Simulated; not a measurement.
# SmSi3Ir, PBE: a self-consistent calculation at fixed positions

Program: an electronic-structure code (development build), plane waves with its own PAW datasets. The cell is a known structure type with other elements put in, at an estimated volume. It was generated, and needn't be a real material.

## Input

Lengths are in Å, energies in eV and positions fractional. Keys for the starting density, mixing and convergence are left out.

```yaml
crystal:
  lattice:
    - [0.0, 4.18955996, 0.0]
    - [4.18955996, 0.0, 0.0]
    - [2.09477948, 2.09477948, -4.81339146]
  atoms:
    - { symbol: Sm, position: [0.0, 0.0, 0.0], spin: -5.0 }
    - { symbol: Si, position: [0.7615, 0.2615, 0.477] }
    - { symbol: Si, position: [0.2615, 0.7615, 0.477] }
    - { symbol: Ir, position: [0.6553, 0.6553, 0.6894], spin: 0.0 }
    - { symbol: Si, position: [0.4112, 0.4112, 0.1776] }
kpoints:
  mp_grid: { grid: [5, 5, 4], shift: [0.0, 0.0, 0.0] }
magnetization:
  spin_polarized: true
scf:
  occupations: { method: fermi_dirac }
  lower_state_search: "off"
hamiltonian:
  pseudopotentials: { kind: paw }
  xc: pbe
basis:
  ecutwfc: 420
```

## Result

- Free energy: -22091.0921 eV per cell, -4418.2184 eV per atom (its zero depends on the PAW datasets)
- Valence electrons: 45
- Spin: collinear
- Total spin moment of the cell: about -5.6 μB

Electrons near each atom are the smooth valence density's integral over a sphere (radii in Å: Sm 1.40, Si 1.40, Ir 1.40). The spheres may overlap, only waves up to 11 Å⁻¹ are summed, and the values aren't ionic charges. The spin moments are the program's own, from other spheres that don't overlap.

| Atom | Electrons | Spin moment, μB |
|---|---|---|
| Sm 1 | 13.81 | -5.47 |
| Si 2 | 3.81 | 0.01 |
| Si 3 | 3.81 | 0.01 |
| Ir 4 | 16.52 | 0.03 |
| Si 5 | 3.69 | 0.01 |

Long-wave Fourier components of the smooth valence density, as its integral over the cell times exp(-iG·r), in electrons:

| h k l | d, Å | Re | Im |
|---|---|---|---|
| 0 0 1 | 4.813 | 3.39 | 9.79 |
| 0 1 0 | 3.841 | 2.28 | 9.14 |
| 0 1 1 | 3.841 | 2.29 | -9.14 |
| 1 0 0 | 3.841 | 2.28 | 9.14 |
| 1 0 1 | 3.841 | 2.29 | -9.14 |
| 1 1 1 | 2.962 | 17.4 | 0.00 |
| 1 -1 0 | 2.962 | 17.4 | 0.00 |
| 0 1 -1 | 2.547 | 15.4 | 1.12 |
| 1 0 -1 | 2.547 | 15.4 | 1.12 |
| 0 1 2 | 2.547 | 15.4 | -1.12 |
| 1 0 2 | 2.547 | 15.4 | -1.12 |
| 1 1 0 | 2.523 | 5.48 | -7.20 |
| 1 1 2 | 2.523 | 5.47 | 7.21 |
| 1 -1 1 | 2.523 | 5.47 | 7.21 |

This state isn't known to be the ground state. An open f shell has many self-consistent states, and a run often ends in a higher one.
